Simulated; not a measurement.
# Eu4S8, PBE: a self-consistent calculation at fixed positions

Program: an electronic-structure code (development build), plane waves with its own PAW datasets. The cell is strained, with displaced atoms. It was generated, and needn't be a real material.

## Input

Lengths are in Å, energies in eV and positions fractional. Keys for the starting density, mixing and convergence are left out.

```yaml
crystal:
  lattice:
    - [7.947117, -0.000994, 0.006547]
    - [-0.000497, 4.087309, 0.009419]
    - [-0.005, 0.01892, 8.04305]
  atoms:
    - { symbol: Eu, position: [0.369796, 0.20643, 0.226207] }
    - { symbol: Eu, position: [0.127581, 0.721691, 0.769727] }
    - { symbol: Eu, position: [0.644358, 0.792084, 0.771603] }
    - { symbol: Eu, position: [0.869683, 0.288543, 0.230121] }
    - { symbol: S, position: [0.624682, 0.764281, 0.136516] }
    - { symbol: S, position: [0.876853, 0.278722, 0.873042] }
    - { symbol: S, position: [0.37178, 0.232034, 0.868379] }
    - { symbol: S, position: [0.124971, 0.753129, 0.130748] }
    - { symbol: S, position: [0.392443, 0.656885, 0.501083] }
    - { symbol: S, position: [0.103408, 0.171135, 0.501648] }
    - { symbol: S, position: [0.608655, 0.345857, 0.503342] }
    - { symbol: S, position: [0.889451, 0.840997, 0.505275] }
kpoints:
  mp_grid: { grid: [3, 5, 3], shift: [0.5, 0.0, 0.5] }
magnetization:
  spin_polarized: false
scf:
  occupations: { method: fermi_dirac }
  lower_state_search: "off"
hamiltonian:
  pseudopotentials: { kind: paw }
  xc: pbe
basis:
  ecutwfc: 420
```

## Result

- Free energy: -42275.3376 eV per cell, -3522.9448 eV per atom (its zero depends on the PAW datasets)
- Energy extrapolated to zero smearing: -42273.7242 eV per cell
- Valence electrons: 116
- k-points at the start of the run: 23
- Spin: not polarised

Electrons near each atom are the smooth valence density's integral over a sphere (radii in Å: Eu 1.40, S 1.32). The spheres may overlap, only waves up to 11 Å⁻¹ are summed, and the values aren't ionic charges.

| Atom | Electrons |
|---|---|
| Eu 1 | 14.67 |
| Eu 2 | 14.68 |
| Eu 3 | 14.67 |
| Eu 4 | 14.67 |
| S 5 | 5.31 |
| S 6 | 5.33 |
| S 7 | 5.29 |
| S 8 | 5.31 |
| S 9 | 5.36 |
| S 10 | 5.35 |
| S 11 | 5.37 |
| S 12 | 5.37 |

Long-wave Fourier components of the smooth valence density, as its integral over the cell times exp(-iG·r), in electrons:

| h k l | d, Å | Re | Im |
|---|---|---|---|
| 0 0 1 | 8.043 | 1.47 | 0.22 |
| 1 0 0 | 7.947 | 1.37 | 1.14 |
| 1 0 1 | 5.654 | -0.79 | 0.95 |
| 1 0 -1 | 5.652 | 0.77 | -1.54 |
| 0 1 0 | 4.087 | 1.18 | 0.16 |
| 0 0 2 | 4.021 | -32.1 | -0.85 |
| 2 0 0 | 3.974 | -1.61 | 0.36 |
| 0 1 1 | 3.651 | -31.9 | 0.03 |
| 0 1 -1 | 3.637 | 33.2 | -0.31 |
| 1 -1 0 | 3.635 | -1.70 | -1.53 |
| 1 1 0 | 3.634 | -3.13 | -0.17 |
| 1 0 2 | 3.588 | -1.21 | -0.31 |
| 1 0 -2 | 3.588 | -0.10 | -1.12 |
| 2 0 1 | 3.563 | 29.5 | -1.27 |

This state isn't known to be the ground state.
